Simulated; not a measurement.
# DyNiSb, r2SCAN: a self-consistent calculation at fixed positions

Program: an electronic-structure code (development build), plane waves with its own PAW datasets. The cell is a known structure type with other elements put in, then strained and with its atoms displaced. It was generated, and needn't be a real material.

## Input

Lengths are in Å, energies in eV and positions fractional. Keys for the starting density, mixing and convergence are left out.

```yaml
crystal:
  lattice:
    - [0.011637, 3.164886, 3.182853]
    - [3.20723, -0.004247, 3.198737]
    - [3.233421, 3.206961, -0.030438]
  atoms:
    - { symbol: Dy, position: [0.529875, 0.463984, 0.478392] }
    - { symbol: Ni, position: [0.208835, 0.234187, 0.29974] }
    - { symbol: Sb, position: [0.997112, 0.000531, 0.965383] }
kpoints:
  mp_grid: { grid: [5, 5, 5], shift: [0.5, 0.5, 0.5] }
magnetization:
  spin_polarized: false
scf:
  occupations: { method: fermi_dirac }
  lower_state_search: standard
hamiltonian:
  pseudopotentials: { kind: paw }
  xc: r2scan
basis:
  ecutwfc: 500
```

## Result

- Free energy: -22960.1961 eV per cell, -7653.3987 eV per atom (its zero depends on the PAW datasets)
- Energy extrapolated to zero smearing: -22960.0485 eV per cell
- Valence electrons: 53
- k-points at the start of the run: 63
- Spin: not polarised

Electrons near each atom are the smooth valence density's integral over a sphere (radii in Å: Dy 1.40, Ni 1.38, Sb 1.40). The spheres may overlap, only waves up to 11 Å⁻¹ are summed, and the values aren't ionic charges.

| Atom | Electrons |
|---|---|
| Dy 1 | 17.94 |
| Ni 2 | 17.77 |
| Sb 3 | 13.27 |

Long-wave Fourier components of the smooth valence density, as its integral over the cell times exp(-iG·r), in electrons:

| h k l | d, Å | Re | Im |
|---|---|---|---|
| 0 0 1 | 3.736 | -8.75 | -14.0 |
| 0 1 0 | 3.696 | -2.14 | -18.1 |
| 1 1 1 | 3.689 | -4.70 | 14.8 |
| 1 0 0 | 3.671 | 0.14 | -11.5 |
| 0 1 1 | 3.214 | 7.77 | 9.69 |
| 1 1 0 | 3.206 | 9.37 | -4.31 |
| 1 0 1 | 3.188 | 8.15 | 2.27 |
| 0 1 -1 | 2.277 | 27.2 | 4.10 |
| 1 1 2 | 2.277 | 26.8 | 2.88 |
| 1 0 -1 | 2.275 | 25.8 | 1.81 |
| 1 2 1 | 2.265 | 27.1 | 7.06 |
| 1 -1 0 | 2.250 | 27.0 | -1.97 |
| 2 1 1 | 2.244 | 27.1 | 4.96 |
| 0 1 2 | 1.948 | 2.95 | 7.17 |

This state isn't known to be the ground state.
